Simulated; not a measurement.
# ScRu, PBE: a self-consistent calculation at fixed positions

Program: an electronic-structure code (development build), plane waves with its own PAW datasets. The cell matches entry 1523180 of the Crystallography Open Database, at 1.022 times its volume per atom.

## Input

Lengths are in Å, energies in eV and positions fractional. Keys for the starting density, mixing and convergence are left out.

```yaml
crystal:
  lattice:
    - [3.226171, 0.0, 0.0]
    - [0.0, 3.226171, 0.0]
    - [0.0, 0.0, 3.226171]
  atoms:
    - { symbol: Sc, position: [0.5, 0.5, 0.5] }
    - { symbol: Ru, position: [0.0, 0.0, 0.0] }
kpoints:
  mp_grid: { grid: [6, 6, 6], shift: [0.5, 0.5, 0.5] }
magnetization:
  spin_polarized: false
scf:
  occupations: { method: fermi_dirac }
  lower_state_search: "off"
hamiltonian:
  pseudopotentials: { kind: paw }
  xc: pbe
basis:
  ecutwfc: 420
```

## Result

- Free energy: -8015.4529 eV per cell, -4007.7264 eV per atom (its zero depends on the PAW datasets)
- Energy extrapolated to zero smearing: -8015.4021 eV per cell
- Valence electrons: 27
- k-points at the start of the run: 10
- Spin: not polarised

Electrons near each atom are the smooth valence density's integral over a sphere (radii in Å: Sc 1.40, Ru 1.40). The spheres may overlap, only waves up to 11 Å⁻¹ are summed, and the values aren't ionic charges.

| Atom | Electrons |
|---|---|
| Sc 1 | 9.83 |
| Ru 2 | 15.14 |

Long-wave Fourier components of the smooth valence density, as its integral over the cell times exp(-iG·r), in electrons:

| h k l | d, Å | Re | Im |
|---|---|---|---|
| 0 0 1 | 3.226 | 3.57 | 0.00 |
| 0 1 0 | 3.226 | 3.57 | 0.00 |
| 1 0 0 | 3.226 | 3.57 | 0.00 |
| 0 1 1 | 2.281 | 11.9 | 0.00 |
| 0 1 -1 | 2.281 | 11.9 | 0.00 |
| 1 0 1 | 2.281 | 11.9 | 0.00 |
| 1 0 -1 | 2.281 | 11.9 | 0.00 |
| 1 1 0 | 2.281 | 11.9 | 0.00 |
| 1 -1 0 | 2.281 | 11.9 | 0.00 |
| 1 1 1 | 1.863 | 1.40 | 0.00 |
| 1 1 -1 | 1.863 | 1.40 | 0.00 |
| 1 -1 1 | 1.863 | 1.40 | 0.00 |
| 1 -1 -1 | 1.863 | 1.40 | 0.00 |
| 0 0 2 | 1.613 | 6.48 | 0.00 |

This state isn't known to be the ground state.
